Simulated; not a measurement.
# CaAuZn, PBE: a self-consistent calculation at fixed positions

Program: an electronic-structure code (development build), plane waves with its own PAW datasets. The cell is a known structure type with other elements put in, then strained and with its atoms displaced. It was generated, and needn't be a real material.

## Input

Lengths are in Å, energies in eV and positions fractional. Keys for the starting density, mixing and convergence are left out.

```yaml
crystal:
  lattice:
    - [0.021973, 3.174462, 3.182394]
    - [3.196651, 0.053062, 3.151305]
    - [3.244596, 3.191318, 0.005118]
  atoms:
    - { symbol: Ca, position: [0.997999, 0.010141, 0.993191] }
    - { symbol: Au, position: [0.247284, 0.246521, 0.251281] }
    - { symbol: Zn, position: [0.503854, 0.505951, 0.503198] }
kpoints:
  mp_grid: { grid: [5, 5, 5], shift: [0.5, 0.0, 0.0] }
magnetization:
  spin_polarized: false
scf:
  occupations: { method: fermi_dirac, width: 0.0181 }
  lower_state_search: "off"
hamiltonian:
  pseudopotentials: { kind: paw }
  xc: pbe
basis:
  ecutwfc: 420
```

## Result

- Free energy: -18286.2549 eV per cell, -6095.4183 eV per atom (its zero depends on the PAW datasets)
- Energy extrapolated to zero smearing: -18286.2537 eV per cell
- Valence electrons: 41
- k-points at the start of the run: 63
- Spin: not polarised

Electrons near each atom are the smooth valence density's integral over a sphere (radii in Å: Ca 1.40, Au 1.40, Zn 1.40). The spheres may overlap, only waves up to 11 Å⁻¹ are summed, and the values aren't ionic charges.

| Atom | Electrons |
|---|---|
| Ca 1 | 8.72 |
| Au 2 | 18.03 |
| Zn 3 | 11.22 |

Long-wave Fourier components of the smooth valence density, as its integral over the cell times exp(-iG·r), in electrons:

| h k l | d, Å | Re | Im |
|---|---|---|---|
| 1 1 1 | 3.699 | -3.16 | 14.4 |
| 0 0 1 | 3.690 | -2.88 | -13.2 |
| 1 0 0 | 3.665 | -2.54 | -13.3 |
| 0 1 0 | 3.617 | -2.48 | -13.6 |
| 0 1 1 | 3.209 | 2.24 | -0.80 |
| 1 1 0 | 3.164 | 2.25 | -1.30 |
| 1 0 1 | 3.156 | 2.25 | -0.17 |
| 1 1 2 | 2.275 | 19.8 | -0.38 |
| 1 0 -1 | 2.263 | 19.7 | 0.06 |
| 2 1 1 | 2.247 | 19.6 | -0.32 |
| 1 2 1 | 2.244 | 19.5 | -0.70 |
| 1 -1 0 | 2.226 | 19.4 | 0.37 |
| 0 1 -1 | 2.221 | 19.3 | -0.32 |
| 0 1 2 | 1.944 | -2.80 | 7.19 |

This state isn't known to be the ground state.
